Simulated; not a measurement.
# K3Au3Sn2, a composed functional: a self-consistent calculation at fixed positions

Program: an electronic-structure code (development build), plane waves with its own PAW datasets. The cell is a known structure type with other elements put in, then strained and with its atoms displaced. It was generated, and needn't be a real material.

## Input

Lengths are in Å, energies in eV and positions fractional. Keys for the starting density, mixing and convergence are left out.

```yaml
crystal:
  lattice:
    - [5.960377, 0.145403, -0.091845]
    - [-2.854265, 5.419541, 0.165181]
    - [-3.044512, 1.917424, 7.152112]
  atoms:
    - { symbol: K, position: [0.505384, 0.459615, 0.505115] }
    - { symbol: Au, position: [0.484827, 0.028474, 0.985026] }
    - { symbol: Au, position: [0.988074, 0.50378, 0.998035] }
    - { symbol: Au, position: [0.480482, 0.519308, 0.99039] }
    - { symbol: Sn, position: [0.227017, 0.72184, 0.728942] }
    - { symbol: Sn, position: [0.771665, 0.234662, 0.281605] }
    - { symbol: K, position: [0.109576, 0.922023, 0.205361] }
    - { symbol: K, position: [0.917397, 0.074257, 0.723286] }
kpoints:
  mp_grid: { grid: [2, 2, 2], shift: [0, 0, 0] }
magnetization:
  spin_polarized: false
scf:
  occupations: { method: fermi_dirac }
hamiltonian:
  pseudopotentials: { kind: paw }
  xc:
    exchange: pbe
    correlation: pbe
    exx: { coeff: 0.494, omega: 0.235 }
basis:
  ecutwfc: 420
```

## Result

The hybrid ran on the mesh above. Its free energy and density were then corrected to a 4×4×3 mesh, by adding the change that a PBE run showed between the two meshes.

- Free energy: -56149.2584 eV per cell, -7018.6573 eV per atom (its zero depends on the PAW datasets)
- Valence electrons: 112
- k-points at the start of the run: 8
- Spin: not polarised

Electrons near each atom are the smooth valence density's integral over a sphere (radii in Å: K 1.40, Au 1.40, Sn 1.40). The spheres may overlap, only waves up to 11 Å⁻¹ are summed, and the values aren't ionic charges.

| Atom | Electrons |
|---|---|
| K 1 | 7.82 |
| Au 2 | 17.85 |
| Au 3 | 17.96 |
| Au 4 | 18.06 |
| Sn 5 | 12.52 |
| Sn 6 | 12.31 |
| K 7 | 7.88 |
| K 8 | 7.89 |

Long-wave Fourier components of the smooth valence density, as its integral over the cell times exp(-iG·r), in electrons:

| h k l | d, Å | Re | Im |
|---|---|---|---|
| 0 0 1 | 7.059 | 40.8 | 3.43 |
| 0 1 0 | 5.251 | -11.4 | -2.28 |
| 1 0 0 | 5.171 | -8.15 | -3.03 |
| 1 -1 -1 | 5.042 | -9.10 | -3.71 |
| 0 1 1 | 4.962 | -24.1 | 0.70 |
| 1 0 -1 | 4.782 | -22.9 | -3.40 |
| 1 -1 0 | 4.530 | -23.7 | -1.63 |
| 1 -1 -2 | 3.777 | 6.86 | -0.82 |
| 1 0 1 | 3.748 | 4.70 | -5.79 |
| 0 1 -1 | 3.725 | 5.65 | 5.23 |
| 0 0 2 | 3.529 | 17.6 | 0.34 |
| 0 1 2 | 3.428 | -20.2 | -4.64 |
| 1 0 -2 | 3.329 | -21.9 | 6.10 |
| 1 -1 1 | 3.190 | -21.6 | -2.29 |

This state isn't known to be the ground state.
